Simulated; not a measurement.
# H6PtK2, revPBE: a self-consistent calculation at fixed positions

Program: an electronic-structure code (development build), plane waves with its own PAW datasets. The cell is a known structure type with other elements put in, then strained and with its atoms displaced. It was generated, and needn't be a real material.

## Input

Lengths are in Å, energies in eV and positions fractional. Keys for the starting density, mixing and convergence are left out.

```yaml
crystal:
  lattice:
    - [5.432537, -0.007961, 0.080797]
    - [-2.723163, 4.834707, -0.01353]
    - [0.065086, 0.024993, 4.448572]
  atoms:
    - { symbol: H, position: [0.135651, 0.836429, 0.265343] }
    - { symbol: H, position: [0.149477, 0.302542, 0.248971] }
    - { symbol: H, position: [0.721226, 0.844222, 0.247281] }
    - { symbol: H, position: [0.873529, 0.174477, 0.771616] }
    - { symbol: H, position: [0.310148, 0.164095, 0.759018] }
    - { symbol: H, position: [0.857777, 0.696499, 0.747105] }
    - { symbol: Pt, position: [0.994473, 0.990933, 0.982817] }
    - { symbol: K, position: [0.316993, 0.652189, 0.730908] }
    - { symbol: K, position: [0.678572, 0.344627, 0.254661] }
kpoints:
  mp_grid: { grid: [4, 4, 4], shift: [0.5, 0.0, 0.5] }
magnetization:
  spin_polarized: false
scf:
  occupations: { method: gaussian, width: 0.0438 }
  lower_state_search: "off"
hamiltonian:
  pseudopotentials: { kind: paw }
  xc: revpbe
basis:
  ecutwfc: 420
```

## Result

- Free energy: -15711.7818 eV per cell, -1745.7535 eV per atom (its zero depends on the PAW datasets)
- Energy extrapolated to zero smearing: -15711.7818 eV per cell
- Valence electrons: 42
- k-points at the start of the run: 32
- Spin: not polarised

Electrons near each atom are the smooth valence density's integral over a sphere (radii in Å: H 0.66, Pt 1.40, K 1.40). The spheres may overlap, only waves up to 11 Å⁻¹ are summed, and the values aren't ionic charges.

| Atom | Electrons |
|---|---|
| H 1 | 0.61 |
| H 2 | 0.61 |
| H 3 | 0.67 |
| H 4 | 0.66 |
| H 5 | 0.66 |
| H 6 | 0.65 |
| Pt 7 | 17.09 |
| K 8 | 7.87 |
| K 9 | 7.87 |

Long-wave Fourier components of the smooth valence density, as its integral over the cell times exp(-iG·r), in electrons:

| h k l | d, Å | Re | Im |
|---|---|---|---|
| 0 1 0 | 4.830 | 8.12 | 0.71 |
| 1 -1 0 | 4.740 | 9.28 | -0.46 |
| 1 0 0 | 4.728 | 10.6 | 0.38 |
| 0 0 1 | 4.447 | 13.2 | 1.46 |
| 1 0 1 | 3.291 | 20.9 | 2.27 |
| 0 1 1 | 3.290 | 4.09 | 1.22 |
| 1 -1 1 | 3.276 | 3.49 | 0.63 |
| 0 1 -1 | 3.253 | 19.8 | -1.03 |
| 1 -1 -1 | 3.211 | 20.0 | -1.63 |
| 1 0 -1 | 3.190 | 2.72 | -0.34 |
| 1 -2 0 | 2.774 | 17.9 | -0.90 |
| 1 1 0 | 2.766 | 17.8 | 1.25 |
| 2 -1 0 | 2.715 | 17.7 | 0.47 |
| 0 2 0 | 2.415 | 3.48 | 0.94 |

This state isn't known to be the ground state.
